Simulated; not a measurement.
# ReBr6K2, PBE: a self-consistent calculation at fixed positions

Program: an electronic-structure code (development build), plane waves with its own PAW datasets. The cell is strained, with displaced atoms. It was generated, and needn't be a real material.

## Input

Lengths are in Å, energies in eV and positions fractional. Keys for the starting density, mixing and convergence are left out.

```yaml
crystal:
  lattice:
    - [0.050845, 5.361863, 5.311726]
    - [5.150677, 0.105903, 5.256669]
    - [5.115344, 5.271473, 0.141235]
  atoms:
    - { symbol: Re, position: [0.002333, 0.986459, 0.009236] }
    - { symbol: Br, position: [0.74198, 0.222299, 0.244613] }
    - { symbol: Br, position: [0.262476, 0.759857, 0.238317] }
    - { symbol: Br, position: [0.232635, 0.755718, 0.768609] }
    - { symbol: Br, position: [0.759871, 0.249981, 0.747814] }
    - { symbol: Br, position: [0.243626, 0.21529, 0.75895] }
    - { symbol: Br, position: [0.760412, 0.743382, 0.236104] }
    - { symbol: K, position: [0.250991, 0.256284, 0.238965] }
    - { symbol: K, position: [0.774541, 0.733228, 0.760838] }
kpoints:
  mp_grid: { grid: [3, 3, 3], shift: [0.5, 0.5, 0.0] }
magnetization:
  spin_polarized: false
scf:
  occupations: { method: fermi_dirac }
  lower_state_search: "off"
hamiltonian:
  pseudopotentials: { kind: paw }
  xc: pbe
basis:
  ecutwfc: 420
```

## Result

- Free energy: -30650.6881 eV per cell, -3405.6320 eV per atom (its zero depends on the PAW datasets)
- Energy extrapolated to zero smearing: -30650.5321 eV per cell
- Valence electrons: 75
- k-points at the start of the run: 14
- Spin: not polarised

Electrons near each atom are the smooth valence density's integral over a sphere (radii in Å: Re 1.40, Br 1.40, K 1.40). The spheres may overlap, only waves up to 11 Å⁻¹ are summed, and the values aren't ionic charges.

| Atom | Electrons |
|---|---|
| Re 1 | 13.57 |
| Br 2 | 6.16 |
| Br 3 | 6.08 |
| Br 4 | 6.18 |
| Br 5 | 6.07 |
| Br 6 | 6.15 |
| Br 7 | 6.11 |
| K 8 | 7.78 |
| K 9 | 7.79 |

Long-wave Fourier components of the smooth valence density, as the integral over the cell of the density times exp(-iG·r), in electrons:

| h k l | d, Å | Re | Im |
|---|---|---|---|
| 1 1 1 | 6.110 | 14.0 | 0.55 |
| 1 0 0 | 6.030 | 14.5 | -0.22 |
| 0 1 0 | 5.950 | 13.9 | 1.23 |
| 0 0 1 | 5.895 | 15.5 | -0.71 |
| 1 0 1 | 5.261 | 8.47 | 0.95 |
| 1 1 0 | 5.210 | 8.29 | 0.79 |
| 0 1 1 | 5.107 | 8.36 | 1.21 |
| 2 1 1 | 3.773 | 13.5 | 0.00 |
| 1 2 1 | 3.678 | 14.3 | -3.23 |
| 1 1 2 | 3.669 | 13.6 | -0.24 |
| 1 -1 0 | 3.660 | 13.3 | -3.15 |
| 0 1 -1 | 3.635 | 13.4 | 2.31 |
| 1 0 -1 | 3.617 | 13.6 | -2.08 |
| 2 1 2 | 3.201 | 12.4 | -0.55 |

This state isn't known to be the ground state.
